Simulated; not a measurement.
# Y, r2SCAN: a self-consistent calculation at fixed positions

Program: an electronic-structure code (development build), plane waves with its own PAW datasets. The system is an isolated atom, molecule or cluster in a periodic box.

## Input

Lengths are in Å, energies in eV and positions fractional. Keys for the starting density, mixing and convergence are left out.

```yaml
crystal:
  lattice:
    - [10.766355, 0.0, 0.0]
    - [0.0, 10.766355, 0.0]
    - [0.0, 0.0, 10.766355]
  atoms:
    - { symbol: "Y", position: [0.5, 0.5, 0.5], spin: 1.0 }
kpoints:
  mp_grid: { grid: [1, 1, 1], shift: [0.0, 0.0, 0.0] }
magnetization:
  spin_polarized: true
scf:
  occupations: { method: fermi_dirac }
hamiltonian:
  pseudopotentials: { kind: paw }
  xc: r2scan
basis:
  ecutwfc: 500
```

## Result

- Free energy: -3855.6408 eV per cell, -3855.6408 eV per atom (its zero depends on the PAW datasets)
- Energy extrapolated to zero smearing: -3855.6388 eV per cell
- Valence electrons: 11
- k-points at the start of the run: 1 (the crystal's symmetry wasn't imposed)
- Spin: collinear
- Total spin moment of the cell: about 1.0 μB

Electrons near each atom are the smooth valence density's integral over a sphere (radii in Å: Y 1.40). The spheres may overlap, only waves up to 11 Å⁻¹ are summed, and the values aren't ionic charges. The spin moments are the program's own, from other spheres that don't overlap.

| Atom | Electrons | Spin moment, μB |
|---|---|---|
| Y 1 | 8.75 | 1.00 |

Long-wave Fourier components of the smooth valence density, as its integral over the cell times exp(-iG·r), in electrons:

| h k l | d, Å | Re | Im |
|---|---|---|---|
| 0 0 1 | 10.766 | -10.1 | 0.00 |
| 0 1 0 | 10.766 | -10.1 | 0.00 |
| 1 0 0 | 10.766 | -10.1 | 0.00 |
| 0 1 1 | 7.613 | 9.36 | 0.00 |
| 0 1 -1 | 7.613 | 9.36 | 0.00 |
| 1 0 1 | 7.613 | 9.34 | 0.00 |
| 1 0 -1 | 7.613 | 9.34 | 0.00 |
| 1 1 0 | 7.613 | 9.36 | 0.00 |
| 1 -1 0 | 7.613 | 9.36 | 0.00 |
| 1 1 1 | 6.216 | -8.70 | 0.00 |
| 1 1 -1 | 6.216 | -8.70 | 0.00 |
| 1 -1 1 | 6.216 | -8.70 | 0.00 |
| 1 -1 -1 | 6.216 | -8.70 | 0.00 |
| 0 0 2 | 5.383 | 8.20 | 0.00 |

This state isn't known to be the ground state.
